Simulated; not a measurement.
# Si2Ti2Eu2, PBE: a self-consistent calculation at fixed positions

Program: an electronic-structure code (development build), plane waves with its own PAW datasets. The cell is a known structure type with other elements put in, then strained and with its atoms displaced. It was generated, and needn't be a real material.

## Input

Lengths are in Å, energies in eV and positions fractional. Keys for the starting density, mixing and convergence are left out.

```yaml
crystal:
  lattice:
    - [0.08744, 3.986377, -0.03284]
    - [4.058248, 0.08744, -0.0966]
    - [2.254854, 2.098785, -7.804608]
  atoms:
    - { symbol: Si, position: [0.120419, 0.125605, 0.727074] }
    - { symbol: Si, position: [0.887309, 0.889177, 0.265832] }
    - { symbol: Ti, position: [0.473444, 0.00031, 0.000693] }
    - { symbol: Ti, position: [0.02276, 0.497675, 0.99615] }
    - { symbol: Eu, position: [0.348958, 0.323097, 0.339525] }
    - { symbol: Eu, position: [0.682028, 0.680547, 0.6738] }
kpoints:
  mp_grid: { grid: [5, 5, 3], shift: [0.5, 0.0, 0.0] }
magnetization:
  spin_polarized: false
scf:
  occupations: { method: fermi_dirac }
  lower_state_search: "off"
hamiltonian:
  pseudopotentials: { kind: paw }
  xc: pbe
basis:
  ecutwfc: 420
```

## Result

- Free energy: -23793.1710 eV per cell, -3965.5285 eV per atom (its zero depends on the PAW datasets)
- Energy extrapolated to zero smearing: -23792.3320 eV per cell
- Valence electrons: 66
- k-points at the start of the run: 38
- Spin: not polarised

Electrons near each atom are the smooth valence density's integral over a sphere (radii in Å: Si 1.40, Ti 1.40, Eu 1.40). The spheres may overlap, only waves up to 11 Å⁻¹ are summed, and the values aren't ionic charges.

| Atom | Electrons |
|---|---|
| Si 1 | 3.43 |
| Si 2 | 3.40 |
| Ti 3 | 10.85 |
| Ti 4 | 10.85 |
| Eu 5 | 14.85 |
| Eu 6 | 14.88 |

Long-wave Fourier components of the smooth valence density, as its integral over the cell times exp(-iG·r), in electrons:

| h k l | d, Å | Re | Im |
|---|---|---|---|
| 0 0 1 | 7.733 | 5.94 | 0.85 |
| 0 1 1 | 3.966 | -11.2 | 0.25 |
| 0 1 0 | 3.876 | -7.31 | -0.17 |
| 1 0 1 | 3.871 | -9.42 | -0.84 |
| 0 0 2 | 3.866 | 1.64 | 1.16 |
| 1 0 0 | 3.844 | -8.76 | -1.64 |
| 0 1 2 | 3.261 | 17.9 | -2.55 |
| 1 0 2 | 3.175 | 17.5 | -5.65 |
| 1 0 -1 | 3.130 | 18.0 | -3.59 |
| 0 1 -1 | 3.116 | 17.9 | 0.83 |
| 1 1 1 | 2.904 | 6.26 | -3.26 |
| 1 -1 0 | 2.782 | 5.96 | -1.54 |
| 1 1 2 | 2.759 | -21.5 | 0.91 |
| 1 1 0 | 2.679 | -22.5 | 0.79 |

This state isn't known to be the ground state.
